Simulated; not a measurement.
# Sn2Ru2Rh2, PBE +U with spin-orbit coupling: a self-consistent calculation at fixed positions

Program: an electronic-structure code (development build), plane waves with its own PAW datasets. The cell is a known structure type with other elements put in, at an estimated volume. It was generated, and needn't be a real material.

## Input

Lengths are in Å, energies in eV and positions fractional. Keys for the starting density, mixing and convergence are left out.

```yaml
crystal:
  lattice:
    - [2.105116, 3.646163, 0.0]
    - [-2.105116, 3.646163, 0.0]
    - [0.0, 0.0, 5.32206]
  atoms:
    - { symbol: Sn, position: [0.3333, 0.3334, 0.25] }
    - { symbol: Sn, position: [0.6666, 0.6667, 0.75] }
    - { symbol: Ru, position: [0.3333, 0.3334, 0.75] }
    - { symbol: Ru, position: [0.6666, 0.6667, 0.25] }
    - { symbol: Rh, position: [0.0, 0.0, 0.0] }
    - { symbol: Rh, position: [0.0, 0.0, 0.5] }
kpoints:
  mp_grid: { grid: [5, 5, 4], shift: [0.0, 0.0, 0.0] }
magnetization:
  noncollinear: true
  spin_orbit: true
scf:
  occupations: { method: fermi_dirac }
hamiltonian:
  pseudopotentials: { kind: paw_fr }
  xc: pbe
  hubbard:
    projectors: all-electron-ortho-atomic
    sites: [{ species: Rh, l: d, u_eff: 5.14 }]
basis:
  ecutwfc: 420
```

## Result

- Free energy: -36613.9027 eV per cell, -6102.3171 eV per atom (its zero depends on the PAW datasets)
- Energy extrapolated to zero smearing: -36613.8442 eV per cell
- Valence electrons: 94
- k-points at the start of the run: 27
- Spin: spinor wavefunctions, with every site's spin moment under 0.01 μB

Electrons near each atom are the smooth valence density's integral over a sphere (radii in Å: Sn 1.40, Ru 1.40, Rh 1.40). The spheres may overlap, only waves up to 11 Å⁻¹ are summed, and the values aren't ionic charges.

| Atom | Electrons |
|---|---|
| Sn 1 | 12.99 |
| Sn 2 | 12.99 |
| Ru 3 | 15.73 |
| Ru 4 | 15.73 |
| Rh 5 | 16.75 |
| Rh 6 | 16.75 |

Eigenvalues of the Hubbard occupation matrices (spin and orbital together):

- Rh 5 4d: 0.80 0.80 0.80 0.80 0.83 0.83 0.93 0.93 0.93 0.93
- Rh 6 4d: 0.80 0.80 0.80 0.80 0.83 0.83 0.93 0.93 0.93 0.93

Long-wave Fourier components of the smooth valence density, as its integral over the cell times exp(-iG·r), in electrons:

| h k l | d, Å | Re | Im |
|---|---|---|---|
| 0 1 0 | 3.646 | 4.11 | 0.01 |
| 1 0 0 | 3.646 | 4.11 | -0.01 |
| 1 1 0 | 3.646 | 4.12 | 0.00 |
| 0 1 1 | 3.008 | 2.71 | 0.00 |
| 0 1 -1 | 3.008 | -2.71 | 0.00 |
| 1 0 1 | 3.008 | 2.71 | 0.00 |
| 1 0 -1 | 3.008 | -2.71 | 0.00 |
| 1 1 1 | 3.008 | -2.71 | 0.00 |
| 1 1 -1 | 3.008 | 2.71 | 0.00 |
| 0 0 2 | 2.661 | -12.5 | 0.00 |
| 0 1 2 | 2.150 | 27.2 | 0.00 |
| 0 1 -2 | 2.150 | 27.2 | 0.00 |
| 1 0 2 | 2.150 | 27.2 | 0.00 |
| 1 0 -2 | 2.150 | 27.2 | 0.00 |

This state isn't known to be the ground state.
